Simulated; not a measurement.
# Nd2NBr, PBE: a self-consistent calculation at fixed positions

Program: an electronic-structure code (development build), plane waves with its own PAW datasets. The cell is a known structure type with other elements put in, then strained and with its atoms displaced. It was generated, and needn't be a real material.

## Input

Lengths are in Å, energies in eV and positions fractional. Keys for the starting density, mixing and convergence are left out.

```yaml
crystal:
  lattice:
    - [3.858057, -0.05325, -0.012308]
    - [-1.975144, 3.374748, 0.028634]
    - [0.007961, -2.184027, 7.07176]
  atoms:
    - { symbol: Nd, position: [0.1998, 0.425408, 0.677124] }
    - { symbol: Nd, position: [0.763332, 0.541859, 0.310128] }
    - { symbol: "N", position: [0.515134, 0.013015, 0.516893] }
    - { symbol: Br, position: [0.023479, 0.021068, 0.003909] }
kpoints:
  mp_grid: { grid: [6, 6, 3], shift: [0.0, 0.0, 0.0] }
magnetization:
  spin_polarized: false
scf:
  occupations: { method: fermi_dirac }
  lower_state_search: "off"
hamiltonian:
  pseudopotentials: { kind: paw }
  xc: pbe
basis:
  ecutwfc: 420
```

## Result

- Free energy: -17831.6051 eV per cell, -4457.9013 eV per atom (its zero depends on the PAW datasets)
- Energy extrapolated to zero smearing: -17831.0464 eV per cell
- Valence electrons: 40
- k-points at the start of the run: 56
- Spin: not polarised

Electrons near each atom are the smooth valence density's integral over a sphere (radii in Å: Nd 1.40, N 1.02, Br 1.40). The spheres may overlap, only waves up to 11 Å⁻¹ are summed, and the values aren't ionic charges.

| Atom | Electrons |
|---|---|
| Nd 1 | 11.63 |
| Nd 2 | 11.58 |
| N 3 | 4.70 |
| Br 4 | 6.16 |

Long-wave Fourier components of the smooth valence density, as its integral over the cell times exp(-iG·r), in electrons:

| h k l | d, Å | Re | Im |
|---|---|---|---|
| 0 0 1 | 7.086 | -8.55 | -0.04 |
| 0 0 2 | 3.543 | -2.98 | -1.86 |
| 1 -1 0 | 3.347 | 2.16 | 0.04 |
| 0 1 -1 | 3.299 | 0.39 | -0.40 |
| 1 0 0 | 3.264 | 2.46 | 0.19 |
| 1 -1 1 | 3.212 | -6.94 | -1.32 |
| 0 1 0 | 3.205 | -6.38 | -2.12 |
| 1 0 -1 | 3.153 | -6.88 | -1.37 |
| 1 -1 -1 | 2.869 | 16.3 | 0.05 |
| 0 1 -2 | 2.815 | 16.5 | 0.46 |
| 1 0 1 | 2.807 | 15.3 | 0.43 |
| 0 1 1 | 2.647 | 6.85 | 1.36 |
| 1 -1 2 | 2.631 | 5.91 | 1.20 |
| 1 0 -2 | 2.607 | 5.47 | -0.35 |

This state isn't known to be the ground state.
